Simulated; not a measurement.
# PbTiO3, HSE06: a self-consistent calculation at fixed positions

Program: an electronic-structure code (development build), plane waves with its own PAW datasets. The cell is strained, with displaced atoms. It was generated, and needn't be a real material.

## Input

Lengths are in Å, energies in eV and positions fractional. Keys for the starting density, mixing and convergence are left out.

```yaml
crystal:
  lattice:
    - [3.966792, -0.001301, 0.025363]
    - [-0.001301, 4.021873, -0.050662]
    - [0.025363, -0.050662, 3.8414]
  atoms:
    - { symbol: Pb, position: [0.011154, 0.994446, 0.969988] }
    - { symbol: Ti, position: [0.489353, 0.512935, 0.519123], spin: 1.0 }
    - { symbol: O, position: [0.937459, 0.494199, 0.437677] }
    - { symbol: O, position: [0.513622, 0.006924, 0.473606] }
    - { symbol: O, position: [0.507006, 0.520953, 0.970951] }
kpoints:
  mp_grid: { grid: [3, 3, 3], shift: [0, 0, 0] }
magnetization:
  spin_polarized: true
scf:
  occupations: { method: fermi_dirac, width: 0.0217 }
hamiltonian:
  pseudopotentials: { kind: paw }
  xc: hse06
basis:
  ecutwfc: 420
```

## Result

The hybrid ran on the mesh above. Its free energy and density were then corrected to a 5×5×5 mesh, by adding the change that a PBE run showed between the two meshes.

- Free energy: -16114.1211 eV per cell, -3222.8242 eV per atom (its zero depends on the PAW datasets)
- Valence electrons: 44
- k-points at the start of the run: 14
- Spin: collinear, with every site's spin moment under 0.01 μB

Electrons near each atom are the smooth valence density's integral over a sphere (radii in Å: Pb 1.40, Ti 1.40, O 0.95). The spheres may overlap, only waves up to 11 Å⁻¹ are summed, and the values aren't ionic charges.

| Atom | Electrons |
|---|---|
| Pb 1 | 11.76 |
| Ti 2 | 12.25 |
| O 3 | 5.75 |
| O 4 | 5.72 |
| O 5 | 5.81 |

Long-wave Fourier components of the smooth valence density, as the integral over the cell of the density times exp(-iG·r), in electrons:

| h k l | d, Å | Re | Im |
|---|---|---|---|
| 0 1 0 | 4.021 | -4.26 | 1.30 |
| 1 0 0 | 3.966 | -4.74 | 1.47 |
| 0 0 1 | 3.840 | -4.10 | 0.89 |
| 1 -1 0 | 2.824 | 9.55 | -0.72 |
| 1 1 0 | 2.823 | 9.77 | -2.41 |
| 0 1 -1 | 2.814 | 9.32 | -0.05 |
| 1 0 1 | 2.777 | 10.5 | -2.91 |
| 0 1 1 | 2.742 | 8.46 | 1.18 |
| 1 0 -1 | 2.741 | 8.73 | -0.62 |
| 1 -1 1 | 2.305 | 9.58 | 4.26 |
| 1 1 -1 | 2.284 | 10.1 | -3.96 |
| 1 1 1 | 2.265 | 9.33 | 4.38 |
| 1 -1 -1 | 2.246 | 10.2 | -4.15 |
| 0 2 0 | 2.010 | 18.2 | -1.32 |

This state isn't known to be the ground state. A hybrid can settle in a wrong state on a partly filled d or f shell, so these values are doubtful.
